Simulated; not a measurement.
# Au4Yb2, PBE: a self-consistent calculation at fixed positions

Program: an electronic-structure code (development build), plane waves with its own PAW datasets. The cell matches entry 1510477 of the Crystallography Open Database, at 0.978 times its volume per atom.

## Input

Lengths are in Å, energies in eV and positions fractional. Keys for the starting density, mixing and convergence are left out.

```yaml
crystal:
  lattice:
    - [0.0, 3.60559015, 0.0]
    - [1.80279507, -1.80279507, 4.40779177]
    - [-3.60559015, 0.0, 8.81558355]
  atoms:
    - { symbol: Au, position: [0.1665, 0.333, 0.1665] }
    - { symbol: Au, position: [0.6665, 0.333, 0.6665] }
    - { symbol: Au, position: [0.3335, 0.667, 0.3335] }
    - { symbol: Au, position: [0.8335, 0.667, 0.8335] }
    - { symbol: Yb, position: [0.0, 0.0, 0.0], spin: 1.0 }
    - { symbol: Yb, position: [0.5, 0.0, 0.5], spin: 1.0 }
kpoints:
  mp_grid: { grid: [6, 5, 3], shift: [0.0, 0.0, 0.5] }
magnetization:
  spin_polarized: true
scf:
  occupations: { method: fermi_dirac }
hamiltonian:
  pseudopotentials: { kind: paw }
  xc: pbe
basis:
  ecutwfc: 420
```

## Result

- Free energy: -80191.4242 eV per cell, -13365.2374 eV per atom (its zero depends on the PAW datasets)
- Energy extrapolated to zero smearing: -80191.2694 eV per cell
- Valence electrons: 124
- k-points at the start of the run: 46
- Spin: collinear
- Total spin moment of the cell: about 0.3 μB

Electrons near each atom are the smooth valence density's integral over a sphere (radii in Å: Au 1.40, Yb 1.40). The spheres may overlap, only waves up to 11 Å⁻¹ are summed, and the values aren't ionic charges. The spin moments are the program's own, from other spheres that don't overlap.

| Atom | Electrons | Spin moment, μB |
|---|---|---|
| Au 1 | 17.94 | 0.00 |
| Au 2 | 17.94 | 0.00 |
| Au 3 | 17.94 | 0.00 |
| Au 4 | 17.94 | 0.00 |
| Yb 5 | 22.20 | 0.15 |
| Yb 6 | 22.20 | 0.15 |

Long-wave Fourier components of the smooth valence density, as its integral over the cell times exp(-iG·r), in electrons:

| h k l | d, Å | Re | Im |
|---|---|---|---|
| 0 1 2 | 4.408 | 9.07 | 0.00 |
| 1 0 1 | 3.337 | 9.36 | 0.00 |
| 1 -1 -1 | 3.337 | 9.36 | 0.00 |
| 0 0 2 | 3.337 | 9.36 | 0.00 |
| 0 1 0 | 3.337 | 9.35 | 0.00 |
| 1 0 -1 | 2.550 | 69.1 | 0.00 |
| 1 -1 1 | 2.550 | 69.1 | 0.00 |
| 0 1 4 | 2.278 | 61.2 | 0.00 |
| 1 1 3 | 2.278 | 61.2 | 0.00 |
| 1 -2 -3 | 2.278 | 61.2 | 0.00 |
| 0 2 2 | 2.278 | 61.2 | 0.00 |
| 1 0 3 | 2.207 | 9.75 | 0.00 |
| 1 -1 -3 | 2.207 | 9.75 | 0.00 |
| 1 1 1 | 2.207 | 9.75 | 0.00 |

This state isn't known to be the ground state.
